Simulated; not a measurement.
# H2HfVPbO3, PBE: a self-consistent calculation at fixed positions

Program: an electronic-structure code (development build), plane waves with its own PAW datasets. The cell is a stack of two films. It was generated, and needn't be a real material.

## Input

Lengths are in Å, energies in eV and positions fractional. Keys for the starting density, mixing and convergence are left out.

```yaml
crystal:
  lattice:
    - [3.645831, 0.024269, -0.003715]
    - [-0.721078, 3.435425, 0.0038]
    - [-0.008998, 0.007733, 8.822819]
  atoms:
    - { symbol: H, position: [0.231302, 0.683977, 0.061709] }
    - { symbol: H, position: [0.541303, 0.409688, 0.189911] }
    - { symbol: Hf, position: [0.882258, 0.062839, 0.124517] }
    - { symbol: V, position: [0.259645, 0.940303, 0.842312] }
    - { symbol: Pb, position: [0.773021, 0.415473, 0.554649] }
    - { symbol: O, position: [0.773548, 0.92121, 0.771697] }
    - { symbol: O, position: [0.255072, 0.43546, 0.762169] }
    - { symbol: O, position: [0.251594, 0.919579, 0.412373] }
kpoints:
  mp_grid: { grid: [5, 5, 2], shift: [0.5, 0.5, 0.0] }
magnetization:
  spin_polarized: false
scf:
  occupations: { method: methfessel_paxton, width: 0.0112 }
hamiltonian:
  pseudopotentials: { kind: paw }
  xc: pbe
basis:
  ecutwfc: 420
```

## Result

- Free energy: -32271.7534 eV per cell, -4033.9692 eV per atom (its zero depends on the PAW datasets)
- Energy extrapolated to zero smearing: -32271.7534 eV per cell
- Valence electrons: 73
- k-points at the start of the run: 26
- Spin: not polarised

Electrons near each atom are the smooth valence density's integral over a sphere (radii in Å: H 0.66, Hf 1.40, V 1.40, Pb 1.40, O 0.95). The spheres may overlap, only waves up to 11 Å⁻¹ are summed, and the values aren't ionic charges.

| Atom | Electrons |
|---|---|
| H 1 | 0.63 |
| H 2 | 0.64 |
| Hf 3 | 23.63 |
| V 4 | 12.98 |
| Pb 5 | 11.80 |
| O 6 | 5.67 |
| O 7 | 5.71 |
| O 8 | 5.40 |

Long-wave Fourier components of the smooth valence density, as its integral over the cell times exp(-iG·r), in electrons:

| h k l | d, Å | Re | Im |
|---|---|---|---|
| 0 0 1 | 8.823 | 9.46 | 4.45 |
| 0 0 2 | 4.411 | -3.94 | -12.1 |
| 1 0 0 | 3.573 | 14.6 | 6.71 |
| 0 1 0 | 3.440 | 21.4 | -5.19 |
| 1 0 -1 | 3.314 | -2.54 | 8.37 |
| 1 0 1 | 3.310 | 18.9 | -8.26 |
| 0 1 1 | 3.207 | 13.5 | -9.70 |
| 0 1 -1 | 3.203 | 24.3 | 8.24 |
| 0 0 3 | 2.941 | -26.4 | -17.8 |
| 1 0 -2 | 2.779 | -24.4 | 18.6 |
| 1 0 2 | 2.774 | 26.7 | -6.72 |
| 1 -1 0 | 2.769 | 1.47 | 5.46 |
| 0 1 2 | 2.715 | -17.8 | -3.01 |
| 0 1 -2 | 2.710 | 7.92 | -1.99 |

This state isn't known to be the ground state.
